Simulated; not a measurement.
# Lu6Si4Au6Sn2, a composed functional: a self-consistent calculation at fixed positions

Program: an electronic-structure code (development build), plane waves with its own PAW datasets. The cell is a stack of two films. It was generated, and needn't be a real material.

## Input

Lengths are in Å, energies in eV and positions fractional. Keys for the starting density, mixing and convergence are left out.

```yaml
crystal:
  lattice:
    - [4.341876, -0.051405, 0.025188]
    - [2.215456, -3.850114, -0.038981]
    - [0.125608, 0.29698, 22.239443]
  atoms:
    - { symbol: Lu, position: [0.797388, 0.346624, 0.078979] }
    - { symbol: Lu, position: [0.82701, 0.32283, 0.37831] }
    - { symbol: Lu, position: [0.912693, 0.280934, 0.216985] }
    - { symbol: Lu, position: [0.830066, 0.337897, 0.520867] }
    - { symbol: Si, position: [0.122642, 0.716579, 0.161492] }
    - { symbol: Si, position: [0.104663, 0.705383, 0.456857] }
    - { symbol: Si, position: [0.134019, 0.644904, 0.28819] }
    - { symbol: Si, position: [0.17478, 0.657088, 0.581382] }
    - { symbol: Au, position: [0.464117, 0.022895, 0.141129] }
    - { symbol: Au, position: [0.457862, 0.027234, 0.448486] }
    - { symbol: Au, position: [0.469468, 0.043349, 0.010246] }
    - { symbol: Au, position: [0.529572, 0.94004, 0.309662] }
    - { symbol: Sn, position: [0.701184, 0.462175, 0.653611] }
    - { symbol: Sn, position: [0.077312, 0.756855, 0.835949] }
    - { symbol: Lu, position: [0.366587, 0.157925, 0.735557] }
    - { symbol: Lu, position: [0.767245, 0.505829, 0.935864] }
    - { symbol: Au, position: [0.081235, 0.834143, 0.696042] }
    - { symbol: Au, position: [0.427248, 0.192347, 0.876748] }
kpoints:
  mp_grid: { grid: [5, 5, 1], shift: [0.0, 0.0, 0.0] }
magnetization:
  spin_polarized: false
scf:
  occupations: { method: fermi_dirac }
  lower_state_search: "off"
hamiltonian:
  pseudopotentials: { kind: paw }
  xc: { exchange: { slater: 0.33, rpw86: 0.67 }, correlation: pbe }
basis:
  ecutwfc: 420
```

## Result

- Free energy: -181015.7664 eV per cell, -10056.4315 eV per atom (its zero depends on the PAW datasets)
- Energy extrapolated to zero smearing: -181015.6245 eV per cell
- Valence electrons: 308
- k-points at the start of the run: 13
- Spin: not polarised

Electrons near each atom are the smooth valence density's integral over a sphere (radii in Å: Lu 1.40, Si 1.40, Au 1.40, Sn 1.40). The spheres may overlap, only waves up to 11 Å⁻¹ are summed, and the values aren't ionic charges.

| Atom | Electrons |
|---|---|
| Lu 1 | 22.99 |
| Lu 2 | 22.97 |
| Lu 3 | 23.17 |
| Lu 4 | 23.09 |
| Si 5 | 3.62 |
| Si 6 | 3.58 |
| Si 7 | 3.51 |
| Si 8 | 3.31 |
| Au 9 | 18.17 |
| Au 10 | 18.12 |
| Au 11 | 17.94 |
| Au 12 | 18.07 |
| Sn 13 | 12.61 |
| Sn 14 | 12.53 |
| Lu 15 | 23.12 |
| Lu 16 | 22.99 |
| Au 17 | 18.33 |
| Au 18 | 18.19 |

Long-wave Fourier components of the smooth valence density, as its integral over the cell times exp(-iG·r), in electrons:

| h k l | d, Å | Re | Im |
|---|---|---|---|
| 0 0 1 | 22.232 | 11.3 | -6.97 |
| 0 0 2 | 11.116 | -0.56 | 7.48 |
| 0 0 3 | 7.411 | 3.37 | -21.3 |
| 0 0 4 | 5.558 | 1.01 | 32.8 |
| 0 0 5 | 4.446 | -42.8 | 6.94 |
| 0 1 0 | 3.823 | 11.6 | -74.4 |
| 1 1 0 | 3.814 | -22.9 | -62.8 |
| 0 1 -1 | 3.784 | 23.5 | 6.96 |
| 1 1 -1 | 3.761 | 20.0 | 5.20 |
| 1 1 1 | 3.757 | -66.9 | 7.84 |
| 0 1 1 | 3.750 | -24.3 | -8.43 |
| 1 0 0 | 3.737 | -14.2 | 46.9 |
| 0 0 6 | 3.705 | 2.34 | -40.5 |
| 1 0 1 | 3.699 | 21.5 | -3.94 |

This state isn't known to be the ground state.
